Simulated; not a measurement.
# Rb4As2O8Fe2, RPBE: a self-consistent calculation at fixed positions

Program: an electronic-structure code (development build), plane waves with its own PAW datasets. The cell is a known structure type with other elements put in, then strained and with its atoms displaced. It was generated, and needn't be a real material.

## Input

Lengths are in Å, energies in eV and positions fractional. Keys for the starting density, mixing and convergence are left out.

```yaml
crystal:
  lattice:
    - [5.877987, -0.034292, -0.153576]
    - [2.973489, -5.866594, -0.017118]
    - [0.209059, 0.080749, -8.023386]
  atoms:
    - { symbol: Rb, position: [0.442542, 0.196094, 0.007829] }
    - { symbol: Rb, position: [0.581182, 0.795721, 0.517757] }
    - { symbol: As, position: [0.321485, 0.385638, 0.558457] }
    - { symbol: As, position: [0.721196, 0.608142, 0.055284] }
    - { symbol: O, position: [0.190575, 0.618023, 0.528514] }
    - { symbol: O, position: [0.818891, 0.336725, 0.033952] }
    - { symbol: Rb, position: [0.919085, 0.103475, 0.330275] }
    - { symbol: Rb, position: [0.06185, 0.883651, 0.847301] }
    - { symbol: O, position: [0.349598, 0.271256, 0.373675] }
    - { symbol: O, position: [0.621841, 0.762946, 0.849024] }
    - { symbol: Fe, position: [0.755607, 0.434823, 0.763213] }
    - { symbol: Fe, position: [0.190897, 0.608797, 0.285624] }
    - { symbol: O, position: [0.141293, 0.281072, 0.61668] }
    - { symbol: O, position: [0.903618, 0.711909, 0.14361] }
    - { symbol: O, position: [0.549656, 0.34521, 0.662159] }
    - { symbol: O, position: [0.389964, 0.697439, 0.164512] }
kpoints:
  mp_grid: { grid: [4, 3, 3], shift: [0.5, 0.0, 0.5] }
magnetization:
  spin_polarized: false
scf:
  occupations: { method: gaussian, width: 0.0497 }
  lower_state_search: "off"
hamiltonian:
  pseudopotentials: { kind: paw }
  xc: rpbe
basis:
  ecutwfc: 420
```

## Result

- Free energy: -36332.0796 eV per cell, -2270.7550 eV per atom (its zero depends on the PAW datasets)
- Energy extrapolated to zero smearing: -36332.0555 eV per cell
- Valence electrons: 146
- k-points at the start of the run: 18
- Spin: not polarised

Electrons near each atom are the smooth valence density's integral over a sphere (radii in Å: Rb 1.40, As 1.40, O 0.95, Fe 1.40). The spheres may overlap, only waves up to 11 Å⁻¹ are summed, and the values aren't ionic charges.

| Atom | Electrons |
|---|---|
| Rb 1 | 7.50 |
| Rb 2 | 7.51 |
| As 3 | 20.07 |
| As 4 | 16.18 |
| O 5 | 6.43 |
| O 6 | 5.85 |
| Rb 7 | 7.51 |
| Rb 8 | 7.49 |
| O 9 | 5.87 |
| O 10 | 5.64 |
| Fe 11 | 15.98 |
| Fe 12 | 16.43 |
| O 13 | 5.94 |
| O 14 | 5.79 |
| O 15 | 6.08 |
| O 16 | 5.70 |

Long-wave Fourier components of the smooth valence density, as its integral over the cell times exp(-iG·r), in electrons:

| h k l | d, Å | Re | Im |
|---|---|---|---|
| 0 0 1 | 8.014 | -2.72 | 0.28 |
| 0 1 0 | 5.848 | -44.0 | 3.18 |
| 1 1 0 | 5.274 | 0.77 | 5.27 |
| 1 0 0 | 5.221 | -6.66 | -0.16 |
| 0 1 -1 | 4.771 | -13.5 | 18.5 |
| 0 1 1 | 4.678 | 21.9 | 12.9 |
| 1 0 1 | 4.491 | -14.4 | 25.9 |
| 1 1 1 | 4.484 | 19.3 | -27.5 |
| 1 1 -1 | 4.331 | -18.1 | -26.6 |
| 1 0 -1 | 4.267 | 20.0 | 42.8 |
| 0 0 2 | 4.007 | 1.07 | -12.2 |
| 0 1 -2 | 3.338 | 6.29 | -24.5 |
| 0 1 2 | 3.274 | 0.46 | 12.7 |
| 1 0 2 | 3.268 | -11.4 | 5.50 |

This state isn't known to be the ground state.
